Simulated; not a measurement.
# Hf2Si2Se2, PBE: a self-consistent calculation at fixed positions

Program: an electronic-structure code (development build), plane waves with its own PAW datasets. The cell is a slab in vacuum. It was generated, and needn't be a real material.

## Input

Lengths are in Å, energies in eV and positions fractional. Keys for the starting density, mixing and convergence are left out.

```yaml
crystal:
  lattice:
    - [3.590491, 0.0, 0.0]
    - [0.029834, -3.631608, 0.0]
    - [0.0, 0.0, 15.948468]
  atoms:
    - { symbol: Hf, position: [0.502559, 0.021141, 0.070705] }
    - { symbol: Hf, position: [0.051583, 0.496629, 0.310814] }
    - { symbol: Si, position: [0.078691, 0.984809, 0.448373] }
    - { symbol: Si, position: [0.566638, 0.496009, 0.451044] }
    - { symbol: Se, position: [0.52981, 0.99944, 0.243096] }
    - { symbol: Se, position: [0.00567, 0.50032, 0.133291] }
kpoints:
  mp_grid: { grid: [5, 5, 1], shift: [0.0, 0.0, 0.0] }
magnetization:
  spin_polarized: false
scf:
  occupations: { method: fermi_dirac }
  lower_state_search: "off"
hamiltonian:
  pseudopotentials: { kind: paw }
  xc: pbe
basis:
  ecutwfc: 420
```

## Result

- Free energy: -43653.8979 eV per cell, -7275.6496 eV per atom (its zero depends on the PAW datasets)
- Energy extrapolated to zero smearing: -43653.7907 eV per cell
- Valence electrons: 92
- k-points at the start of the run: 13
- Spin: not polarised

Electrons near each atom are the smooth valence density's integral over a sphere (radii in Å: Hf 1.40, Si 1.40, Se 1.40). The spheres may overlap, only waves up to 11 Å⁻¹ are summed, and the values aren't ionic charges.

| Atom | Electrons |
|---|---|
| Hf 1 | 23.88 |
| Hf 2 | 23.98 |
| Si 3 | 3.31 |
| Si 4 | 3.30 |
| Se 5 | 15.28 |
| Se 6 | 15.27 |

Long-wave Fourier components of the smooth valence density, as the integral over the cell of the density times exp(-iG·r), in electrons:

| h k l | d, Å | Re | Im |
|---|---|---|---|
| 0 0 1 | 15.948 | 17.4 | -64.4 |
| 0 0 2 | 7.974 | -13.4 | -14.3 |
| 0 0 3 | 5.316 | 9.46 | -11.3 |
| 0 0 4 | 3.987 | -2.34 | -31.6 |
| 0 1 0 | 3.632 | -0.30 | -2.78 |
| 1 0 0 | 3.590 | -0.72 | -4.13 |
| 0 1 1 | 3.541 | 15.3 | 4.26 |
| 0 1 -1 | 3.541 | 18.0 | -8.71 |
| 1 0 1 | 3.503 | -19.9 | -3.25 |
| 1 0 -1 | 3.503 | -12.6 | 8.14 |
| 0 1 2 | 3.305 | 12.7 | -17.7 |
| 0 1 -2 | 3.305 | 16.0 | 15.3 |
| 1 0 2 | 3.274 | -9.84 | 18.1 |
| 1 0 -2 | 3.274 | -18.1 | -13.6 |

This state isn't known to be the ground state.
